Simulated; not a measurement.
# In4Ni2S8, a composed functional: a self-consistent calculation at fixed positions

Program: an electronic-structure code (development build), plane waves with its own PAW datasets. The cell is strained, with displaced atoms. It was generated, and needn't be a real material.

## Input

Lengths are in Å, energies in eV and positions fractional. Keys for the starting density, mixing and convergence are left out.

```yaml
crystal:
  lattice:
    - [0.132627, 5.283034, 5.498312]
    - [5.568267, 0.073723, 5.557216]
    - [5.491486, 5.265157, 0.150504]
  atoms:
    - { symbol: In, position: [0.650525, 0.603576, 0.634359] }
    - { symbol: In, position: [0.148708, 0.641427, 0.605705] }
    - { symbol: In, position: [0.596332, 0.615589, 0.146939] }
    - { symbol: In, position: [0.608, 0.103421, 0.653724] }
    - { symbol: Ni, position: [0.968471, 0.027311, 0.999617] }
    - { symbol: Ni, position: [0.264923, 0.217312, 0.262904] }
    - { symbol: S, position: [0.381528, 0.397938, 0.397811] }
    - { symbol: S, position: [0.403886, 0.866698, 0.849787] }
    - { symbol: S, position: [0.369469, 0.412969, 0.847133] }
    - { symbol: S, position: [0.839226, 0.346143, 0.884689] }
    - { symbol: S, position: [0.812543, 0.44188, 0.378798] }
    - { symbol: S, position: [0.886937, 0.881657, 0.837818] }
    - { symbol: S, position: [0.381463, 0.858293, 0.364118] }
    - { symbol: S, position: [0.862828, 0.876532, 0.407455] }
kpoints:
  mp_grid: { grid: [3, 3, 3], shift: [0.5, 0.0, 0.0] }
magnetization:
  spin_polarized: false
scf:
  occupations: { method: fermi_dirac }
  lower_state_search: "off"
hamiltonian:
  pseudopotentials: { kind: paw }
  xc: { exchange: { rpbe: 0.38, b88: 0.62 }, correlation: pbe }
basis:
  ecutwfc: 420
```

## Result

- Free energy: -41391.4268 eV per cell, -2956.5305 eV per atom (its zero depends on the PAW datasets)
- Energy extrapolated to zero smearing: -41391.1826 eV per cell
- Valence electrons: 136
- k-points at the start of the run: 14
- Spin: not polarised

Electrons near each atom are the smooth valence density's integral over a sphere (radii in Å: In 1.40, Ni 1.38, S 1.32). The spheres may overlap, only waves up to 11 Å⁻¹ are summed, and the values aren't ionic charges.

| Atom | Electrons |
|---|---|
| In 1 | 11.66 |
| In 2 | 11.60 |
| In 3 | 11.58 |
| In 4 | 11.51 |
| Ni 5 | 17.53 |
| Ni 6 | 17.08 |
| S 7 | 5.44 |
| S 8 | 5.34 |
| S 9 | 5.34 |
| S 10 | 5.59 |
| S 11 | 5.41 |
| S 12 | 5.30 |
| S 13 | 5.42 |
| S 14 | 5.31 |

Long-wave Fourier components of the smooth valence density, as its integral over the cell times exp(-iG·r), in electrons:

| h k l | d, Å | Re | Im |
|---|---|---|---|
| 1 1 1 | 6.349 | 0.07 | 0.09 |
| 0 1 0 | 6.232 | 2.49 | -0.19 |
| 1 0 0 | 6.149 | -6.05 | 2.67 |
| 0 0 1 | 6.122 | -3.27 | 1.53 |
| 0 1 1 | 5.460 | 3.79 | -5.40 |
| 1 1 0 | 5.449 | 5.94 | -1.50 |
| 1 0 1 | 5.237 | -2.10 | 6.52 |
| 1 2 1 | 3.933 | 29.7 | -5.84 |
| 2 1 1 | 3.808 | 29.3 | 13.7 |
| 1 1 2 | 3.798 | 30.3 | 3.45 |
| 1 0 -1 | 3.785 | 30.0 | 3.06 |
| 1 -1 0 | 3.761 | 28.6 | 0.32 |
| 0 1 -1 | 3.744 | 29.0 | -6.18 |
| 1 2 2 | 3.329 | 28.9 | -26.7 |

This state isn't known to be the ground state.
